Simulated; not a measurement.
# As3Ti2Cu, a composed functional: a self-consistent calculation at fixed positions

Program: an electronic-structure code (development build), plane waves with its own PAW datasets. The cell is a known structure type with other elements put in, then strained and with its atoms displaced. It was generated, and needn't be a real material.

## Input

Lengths are in Å, energies in eV and positions fractional. Keys for the starting density, mixing and convergence are left out.

```yaml
crystal:
  lattice:
    - [3.728776, 0.006866, 0.060832]
    - [0.006866, 3.586354, 0.141691]
    - [0.134018, 0.312158, 7.896767]
  atoms:
    - { symbol: As, position: [0.961147, 0.501209, 0.385943] }
    - { symbol: As, position: [0.477523, 0.055408, 0.609746] }
    - { symbol: Ti, position: [0.035756, 0.477922, 0.704344] }
    - { symbol: Ti, position: [0.494107, 0.985731, 0.280144] }
    - { symbol: As, position: [0.48614, 0.511223, 0.999212] }
    - { symbol: Cu, position: [0.01231, 0.013162, 0.998208] }
kpoints:
  mp_grid: { grid: [5, 5, 3], shift: [0.5, 0.5, 0.0] }
magnetization:
  spin_polarized: false
scf:
  occupations: { method: fermi_dirac, width: 0.0113 }
  lower_state_search: "off"
hamiltonian:
  pseudopotentials: { kind: paw }
  xc: { exchange: r2scan, correlation: pbe }
basis:
  ecutwfc: 500
```

## Result

- Free energy: -26233.7913 eV per cell, -4372.2986 eV per atom (its zero depends on the PAW datasets)
- Energy extrapolated to zero smearing: -26233.7911 eV per cell
- Valence electrons: 88
- k-points at the start of the run: 38
- Spin: not polarised

Electrons near each atom are the smooth valence density's integral over a sphere (radii in Å: As 1.40, Ti 1.40, Cu 1.40). The spheres may overlap, only waves up to 11 Å⁻¹ are summed, and the values aren't ionic charges.

| Atom | Electrons |
|---|---|
| As 1 | 14.26 |
| As 2 | 14.29 |
| Ti 3 | 10.84 |
| Ti 4 | 10.73 |
| As 5 | 14.16 |
| Cu 6 | 18.52 |

Long-wave Fourier components of the smooth valence density, as its integral over the cell times exp(-iG·r), in electrons:

| h k l | d, Å | Re | Im |
|---|---|---|---|
| 0 0 1 | 7.875 | 5.61 | -0.27 |
| 0 0 2 | 3.938 | 16.3 | -0.94 |
| 1 0 0 | 3.727 | 3.95 | -3.28 |
| 0 1 0 | 3.578 | 3.76 | -4.67 |
| 1 0 1 | 3.413 | 8.26 | -0.89 |
| 0 1 1 | 3.359 | 9.66 | 1.04 |
| 1 0 -1 | 3.327 | -0.01 | -3.74 |
| 0 1 -1 | 3.165 | 1.45 | 3.57 |
| 0 1 2 | 2.759 | 0.22 | -12.7 |
| 1 0 2 | 2.753 | 0.39 | 12.1 |
| 1 0 -2 | 2.663 | 8.98 | -12.6 |
| 0 0 3 | 2.625 | 40.6 | 2.23 |
| 1 1 0 | 2.583 | -7.93 | -2.52 |
| 1 -1 0 | 2.579 | -6.50 | -2.39 |

This state isn't known to be the ground state.
